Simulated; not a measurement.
# TeSBi, PBE: a self-consistent calculation at fixed positions

Program: an electronic-structure code (development build), plane waves with its own PAW datasets. The cell is a known structure type with other elements put in, then strained and with its atoms displaced. It was generated, and needn't be a real material.

## Input

Lengths are in Å, energies in eV and positions fractional. Keys for the starting density, mixing and convergence are left out.

```yaml
crystal:
  lattice:
    - [3.950475, 0.053465, -0.010102]
    - [-1.928935, 3.483654, 0.000425]
    - [-0.015888, -0.008401, 6.264023]
  atoms:
    - { symbol: Te, position: [0.675929, 0.339946, 0.426235] }
    - { symbol: S, position: [0.33798, 0.671479, 0.718062] }
    - { symbol: Bi, position: [0.009214, 0.009601, 0.004808] }
kpoints:
  mp_grid: { grid: [5, 5, 3], shift: [0.5, 0.0, 0.5] }
magnetization:
  spin_polarized: false
scf:
  occupations: { method: fermi_dirac }
  lower_state_search: "off"
hamiltonian:
  pseudopotentials: { kind: paw }
  xc: pbe
basis:
  ecutwfc: 420
```

## Result

- Free energy: -20278.1331 eV per cell, -6759.3777 eV per atom (its zero depends on the PAW datasets)
- Energy extrapolated to zero smearing: -20278.0844 eV per cell
- Valence electrons: 37
- k-points at the start of the run: 38
- Spin: not polarised

Electrons near each atom are the smooth valence density's integral over a sphere (radii in Å: Te 1.40, S 1.32, Bi 1.40). The spheres may overlap, only waves up to 11 Å⁻¹ are summed, and the values aren't ionic charges.

| Atom | Electrons |
|---|---|
| Te 1 | 13.90 |
| S 2 | 5.12 |
| Bi 3 | 12.62 |

Long-wave Fourier components of the smooth valence density, as its integral over the cell times exp(-iG·r), in electrons:

| h k l | d, Å | Re | Im |
|---|---|---|---|
| 0 0 1 | 6.264 | -0.83 | -1.75 |
| 0 1 0 | 3.509 | 1.89 | -6.58 |
| 1 0 0 | 3.482 | 2.62 | 6.11 |
| 1 -1 0 | 3.403 | 1.98 | -6.12 |
| 0 0 2 | 3.132 | 11.4 | 6.24 |
| 0 1 -1 | 3.065 | 18.7 | 5.43 |
| 0 1 1 | 3.058 | 6.84 | 7.02 |
| 1 0 -1 | 3.051 | 6.01 | -7.86 |
| 1 0 1 | 3.036 | 17.9 | -7.27 |
| 1 -1 -1 | 2.994 | 18.1 | 6.10 |
| 1 -1 1 | 2.986 | 6.56 | 7.36 |
| 0 1 -2 | 2.340 | -1.30 | -2.00 |
| 1 0 -2 | 2.335 | 10.1 | 7.34 |
| 0 1 2 | 2.334 | 9.33 | -8.38 |

This state isn't known to be the ground state.
